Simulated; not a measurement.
# NiBr2, PBE: a self-consistent calculation at fixed positions

Program: an electronic-structure code (development build), plane waves with its own PAW datasets. The cell is strained, with displaced atoms. It was generated, and needn't be a real material.

## Input

Lengths are in Å, energies in eV and positions fractional. Keys for the starting density, mixing and convergence are left out.

```yaml
crystal:
  lattice:
    - [3.75981, 0.006896, 0.065591]
    - [-1.873932, 3.288169, -0.0704]
    - [-1.77021, 1.022458, 6.110854]
  atoms:
    - { symbol: Ni, position: [0.008384, 0.98695, 0.018676] }
    - { symbol: Br, position: [0.254862, 0.734791, 0.776654] }
    - { symbol: Br, position: [0.729783, 0.214474, 0.242076] }
kpoints:
  mp_grid: { grid: [6, 6, 3], shift: [0.0, 0.5, 0.5] }
magnetization:
  spin_polarized: false
scf:
  occupations: { method: fermi_dirac }
  lower_state_search: "off"
hamiltonian:
  pseudopotentials: { kind: paw }
  xc: pbe
basis:
  ecutwfc: 420
```

## Result

- Free energy: -11406.6735 eV per cell, -3802.2245 eV per atom (its zero depends on the PAW datasets)
- Energy extrapolated to zero smearing: -11406.5683 eV per cell
- Valence electrons: 32
- k-points at the start of the run: 54
- Spin: not polarised

Electrons near each atom are the smooth valence density's integral over a sphere (radii in Å: Ni 1.38, Br 1.40). The spheres may overlap, only waves up to 11 Å⁻¹ are summed, and the values aren't ionic charges.

| Atom | Electrons |
|---|---|
| Ni 1 | 17.23 |
| Br 2 | 6.02 |
| Br 3 | 6.05 |

Long-wave Fourier components of the smooth valence density, as the integral over the cell of the density times exp(-iG·r), in electrons:

| h k l | d, Å | Re | Im |
|---|---|---|---|
| 0 0 1 | 6.152 | 17.7 | -2.00 |
| 0 1 0 | 3.253 | 14.4 | 1.22 |
| 1 0 0 | 3.230 | 13.5 | -0.76 |
| 1 -1 -1 | 3.185 | 13.3 | -0.21 |
| 1 -1 0 | 3.113 | 7.63 | -1.18 |
| 0 1 1 | 3.077 | 7.90 | -1.08 |
| 0 0 2 | 3.076 | 7.65 | -2.52 |
| 1 0 -1 | 3.064 | 7.81 | 0.25 |
| 0 1 -1 | 2.709 | 17.0 | 3.52 |
| 1 0 1 | 2.692 | 17.0 | -2.23 |
| 1 -1 -2 | 2.610 | 16.6 | 1.30 |
| 1 -1 1 | 2.495 | 11.4 | -2.98 |
| 0 1 2 | 2.429 | 10.9 | -1.89 |
| 1 0 -2 | 2.425 | 11.4 | 2.10 |

This state isn't known to be the ground state. Spin polarisation was switched off, and a magnetic state may lie much lower.
